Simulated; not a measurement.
# Sc2F2Bi2S4, r2SCAN: a self-consistent calculation at fixed positions

Program: an electronic-structure code (development build), plane waves with its own PAW datasets. The cell is a known structure type with other elements put in, then strained and with its atoms displaced. It was generated, and needn't be a real material.

## Input

Lengths are in Å, energies in eV and positions fractional. Keys for the starting density, mixing and convergence are left out.

```yaml
crystal:
  lattice:
    - [3.827314, 0.036735, 0.01032]
    - [0.036735, 3.959313, 0.017844]
    - [0.034948, 0.060429, 13.175738]
  atoms:
    - { symbol: Sc, position: [0.240123, 0.215547, 0.100117] }
    - { symbol: Sc, position: [0.778204, 0.73898, 0.892746] }
    - { symbol: F, position: [0.703925, 0.285109, 0.008634] }
    - { symbol: F, position: [0.248566, 0.758152, 0.011544] }
    - { symbol: Bi, position: [0.253699, 0.309508, 0.633149] }
    - { symbol: Bi, position: [0.765228, 0.768251, 0.366449] }
    - { symbol: S, position: [0.27431, 0.237736, 0.376431] }
    - { symbol: S, position: [0.785963, 0.739544, 0.622288] }
    - { symbol: S, position: [0.219989, 0.265092, 0.820982] }
    - { symbol: S, position: [0.776271, 0.763204, 0.183235] }
kpoints:
  mp_grid: { grid: [5, 5, 2], shift: [0.5, 0.0, 0.5] }
magnetization:
  spin_polarized: false
scf:
  occupations: { method: gaussian, width: 0.1209 }
  lower_state_search: "off"
hamiltonian:
  pseudopotentials: { kind: paw }
  xc: r2scan
basis:
  ecutwfc: 500
```

## Result

- Free energy: -34355.4323 eV per cell, -3435.5432 eV per atom (its zero depends on the PAW datasets)
- Energy extrapolated to zero smearing: -34355.3993 eV per cell
- Valence electrons: 90
- k-points at the start of the run: 25
- Spin: not polarised

Electrons near each atom are the smooth valence density's integral over a sphere (radii in Å: Sc 1.40, F 0.96, Bi 1.40, S 1.32). The spheres may overlap, only waves up to 11 Å⁻¹ are summed, and the values aren't ionic charges.

| Atom | Electrons |
|---|---|
| Sc 1 | 9.33 |
| Sc 2 | 9.24 |
| F 3 | 6.75 |
| F 4 | 6.75 |
| Bi 5 | 12.86 |
| Bi 6 | 12.84 |
| S 7 | 5.36 |
| S 8 | 5.41 |
| S 9 | 5.42 |
| S 10 | 5.44 |

Long-wave Fourier components of the smooth valence density, as its integral over the cell times exp(-iG·r), in electrons:

| h k l | d, Å | Re | Im |
|---|---|---|---|
| 0 0 1 | 13.175 | 7.87 | -0.63 |
| 0 0 2 | 6.588 | 9.13 | -1.26 |
| 0 0 3 | 4.392 | 21.1 | -2.30 |
| 0 1 0 | 3.959 | -2.41 | 0.93 |
| 1 0 0 | 3.827 | 2.40 | -0.43 |
| 0 1 1 | 3.801 | 8.13 | -6.06 |
| 0 1 -1 | 3.782 | -5.24 | 5.21 |
| 1 0 1 | 3.680 | 6.32 | 0.27 |
| 1 0 -1 | 3.670 | -7.09 | -1.33 |
| 0 1 2 | 3.407 | -18.9 | 1.75 |
| 0 1 -2 | 3.380 | 18.0 | -2.99 |
| 1 0 2 | 3.317 | -21.5 | -0.04 |
| 1 0 -2 | 3.301 | 17.5 | -1.85 |
| 0 0 4 | 3.294 | -24.5 | -4.00 |

This state isn't known to be the ground state.
